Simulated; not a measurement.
# Li3BrO, r2SCAN with spin-orbit coupling: a self-consistent calculation at fixed positions

Program: an electronic-structure code (development build), plane waves with its own PAW datasets. The cell is strained, with displaced atoms. It was generated, and needn't be a real material.

## Input

Lengths are in Å, energies in eV and positions fractional. Keys for the starting density, mixing and convergence are left out.

```yaml
crystal:
  lattice:
    - [4.11497, -0.000186, -0.01918]
    - [-0.000186, 4.119968, 0.004767]
    - [-0.01918, 0.004767, 4.139698]
  atoms:
    - { symbol: Li, position: [0.517885, 0.007679, 0.005402] }
    - { symbol: Li, position: [0.010449, 0.486307, 0.990381] }
    - { symbol: Li, position: [0.989286, 0.002185, 0.508464] }
    - { symbol: Br, position: [0.495693, 0.498389, 0.504488] }
    - { symbol: O, position: [0.992286, 0.001302, 0.00465] }
kpoints:
  mp_grid: { grid: [5, 5, 4], shift: [0.0, 0.0, 0.5] }
magnetization:
  noncollinear: true
  spin_orbit: true
scf:
  occupations: { method: fermi_dirac }
hamiltonian:
  pseudopotentials: { kind: paw_fr }
  xc: r2scan
basis:
  ecutwfc: 500
```

## Result

- Free energy: -3979.8287 eV per cell, -795.9657 eV per atom (its zero depends on the PAW datasets)
- Energy extrapolated to zero smearing: -3979.8287 eV per cell
- Valence electrons: 22
- k-points at the start of the run: 50
- Spin: spinor wavefunctions, with every site's spin moment under 0.01 μB

Electrons near each atom are the smooth valence density's integral over a sphere (radii in Å: Li 1.40, Br 1.40, O 0.95). The spheres may overlap, only waves up to 11 Å⁻¹ are summed, and the values aren't ionic charges.

| Atom | Electrons |
|---|---|
| Li 1 | 2.94 |
| Li 2 | 2.90 |
| Li 3 | 2.87 |
| Br 4 | 6.16 |
| O 5 | 5.66 |

Long-wave Fourier components of the smooth valence density, as the integral over the cell of the density times exp(-iG·r), in electrons:

| h k l | d, Å | Re | Im |
|---|---|---|---|
| 0 0 1 | 4.140 | 3.18 | 0.14 |
| 0 1 0 | 4.120 | 3.19 | -0.41 |
| 1 0 0 | 4.115 | 3.19 | 0.39 |
| 1 0 -1 | 2.932 | 5.55 | 0.21 |
| 0 1 1 | 2.924 | 5.56 | -0.52 |
| 0 1 -1 | 2.917 | 5.52 | 0.06 |
| 1 -1 0 | 2.912 | 5.52 | 0.85 |
| 1 1 0 | 2.911 | 5.52 | 0.64 |
| 1 0 1 | 2.905 | 5.50 | 0.32 |
| 1 -1 -1 | 2.391 | -2.78 | 0.43 |
| 1 1 -1 | 2.387 | -2.80 | 0.25 |
| 1 1 1 | 2.376 | -2.76 | 0.21 |
| 1 -1 1 | 2.372 | -2.78 | 0.40 |
| 0 0 2 | 2.070 | 8.56 | -0.31 |

This state isn't known to be the ground state.
